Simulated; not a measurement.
# SrSi2Cd2, PBE: a self-consistent calculation at fixed positions

Program: an electronic-structure code (development build), plane waves with its own PAW datasets. The cell is a known structure type with other elements put in, then strained and with its atoms displaced. It was generated, and needn't be a real material.

## Input

Lengths are in Å, energies in eV and positions fractional. Keys for the starting density, mixing and convergence are left out.

```yaml
crystal:
  lattice:
    - [0.023208, 4.649098, 0.045444]
    - [4.415496, 0.023208, 0.033309]
    - [2.176876, 2.278202, -5.712349]
  atoms:
    - { symbol: Sr, position: [0.063766, 0.994466, 0.972545] }
    - { symbol: Si, position: [0.387357, 0.381218, 0.273538] }
    - { symbol: Si, position: [0.605901, 0.623092, 0.777875] }
    - { symbol: Cd, position: [0.71008, 0.263629, 0.503316] }
    - { symbol: Cd, position: [0.236277, 0.717525, 0.526738] }
kpoints:
  mp_grid: { grid: [4, 4, 3], shift: [0.0, 0.0, 0.0] }
magnetization:
  spin_polarized: false
scf:
  occupations: { method: tetrahedron }
  lower_state_search: "off"
hamiltonian:
  pseudopotentials: { kind: paw }
  xc: pbe
basis:
  ecutwfc: 420
```

## Result

- Free energy: -21324.8120 eV per cell, -4264.9624 eV per atom (its zero depends on the PAW datasets)
- Valence electrons: 58
- k-points at the start of the run: 26
- Spin: not polarised

Electrons near each atom are the smooth valence density's integral over a sphere (radii in Å: Sr 1.40, Si 1.40, Cd 1.40). The spheres may overlap, only waves up to 11 Å⁻¹ are summed, and the values aren't ionic charges.

| Atom | Electrons |
|---|---|
| Sr 1 | 8.02 |
| Si 2 | 3.27 |
| Si 3 | 3.18 |
| Cd 4 | 18.92 |
| Cd 5 | 18.90 |

Long-wave Fourier components of the smooth valence density, as its integral over the cell times exp(-iG·r), in electrons:

| h k l | d, Å | Re | Im |
|---|---|---|---|
| 0 0 1 | 5.750 | -27.5 | 4.65 |
| 1 0 0 | 4.339 | -0.13 | -3.10 |
| 1 0 1 | 4.280 | 8.46 | -0.69 |
| 0 1 0 | 4.142 | -1.38 | -0.01 |
| 0 1 1 | 4.101 | 5.49 | 1.73 |
| 1 1 1 | 3.217 | -20.5 | -5.10 |
| 1 -1 0 | 3.185 | -20.2 | -4.96 |
| 1 0 -1 | 2.987 | 5.39 | -2.18 |
| 1 0 2 | 2.929 | -0.06 | -0.60 |
| 0 1 -1 | 2.916 | 11.4 | 0.47 |
| 0 0 2 | 2.875 | 27.6 | -2.70 |
| 0 1 2 | 2.874 | 5.38 | 1.16 |
| 1 1 0 | 2.837 | 29.4 | 4.31 |
| 1 -1 -1 | 2.790 | 28.3 | 2.77 |

This state isn't known to be the ground state.
